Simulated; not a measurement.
# O2HgCs2, PBE: a self-consistent calculation at fixed positions

Program: an electronic-structure code (development build), plane waves with its own PAW datasets. The cell is strained, with displaced atoms. It was generated, and needn't be a real material.

## Input

Lengths are in Å, energies in eV and positions fractional. Keys for the starting density, mixing and convergence are left out.

```yaml
crystal:
  lattice:
    - [-0.007259, 4.359984, 0.169529]
    - [4.293687, -0.007259, 0.053982]
    - [2.053182, 1.893619, -7.274339]
  atoms:
    - { symbol: O, position: [0.10839, 0.141396, 0.70488] }
    - { symbol: O, position: [0.867648, 0.890397, 0.284937] }
    - { symbol: Hg, position: [0.018225, 0.001896, 0.967409] }
    - { symbol: Cs, position: [0.342408, 0.298006, 0.318185] }
    - { symbol: Cs, position: [0.61333, 0.63089, 0.701765] }
kpoints:
  mp_grid: { grid: [4, 4, 3], shift: [0.0, 0.5, 0.5] }
magnetization:
  spin_polarized: false
scf:
  occupations: { method: fermi_dirac, width: 0.0767 }
  lower_state_search: "off"
hamiltonian:
  pseudopotentials: { kind: paw }
  xc: pbe
basis:
  ecutwfc: 420
```

## Result

- Free energy: -26289.0415 eV per cell, -5257.8083 eV per atom (its zero depends on the PAW datasets)
- Energy extrapolated to zero smearing: -26289.0414 eV per cell
- Valence electrons: 50
- k-points at the start of the run: 24
- Spin: not polarised

Electrons near each atom are the smooth valence density's integral over a sphere (radii in Å: O 0.95, Hg 1.40, Cs 1.40). The spheres may overlap, only waves up to 11 Å⁻¹ are summed, and the values aren't ionic charges.

| Atom | Electrons |
|---|---|
| O 1 | 5.59 |
| O 2 | 5.43 |
| Hg 3 | 18.70 |
| Cs 4 | 6.72 |
| Cs 5 | 6.71 |

Long-wave Fourier components of the smooth valence density, as the integral over the cell of the density times exp(-iG·r), in electrons:

| h k l | d, Å | Re | Im |
|---|---|---|---|
| 0 0 1 | 7.368 | 9.66 | 3.81 |
| 1 0 0 | 4.263 | 16.7 | -2.11 |
| 0 1 0 | 4.149 | 18.0 | -2.01 |
| 0 1 1 | 4.094 | 14.4 | 1.60 |
| 1 0 1 | 4.088 | 15.8 | 1.58 |
| 0 0 2 | 3.684 | -2.25 | 5.93 |
| 1 0 -1 | 3.389 | 11.6 | -3.20 |
| 0 1 -1 | 3.273 | 11.5 | 0.19 |
| 0 1 2 | 3.193 | 9.43 | 5.95 |
| 1 0 2 | 3.139 | 9.95 | 2.54 |
| 1 -1 0 | 3.063 | 27.7 | -0.24 |
| 1 1 1 | 3.048 | 27.2 | 2.87 |
| 1 1 0 | 2.891 | 10.5 | -2.17 |
| 1 -1 -1 | 2.865 | 8.61 | -3.88 |

This state isn't known to be the ground state.
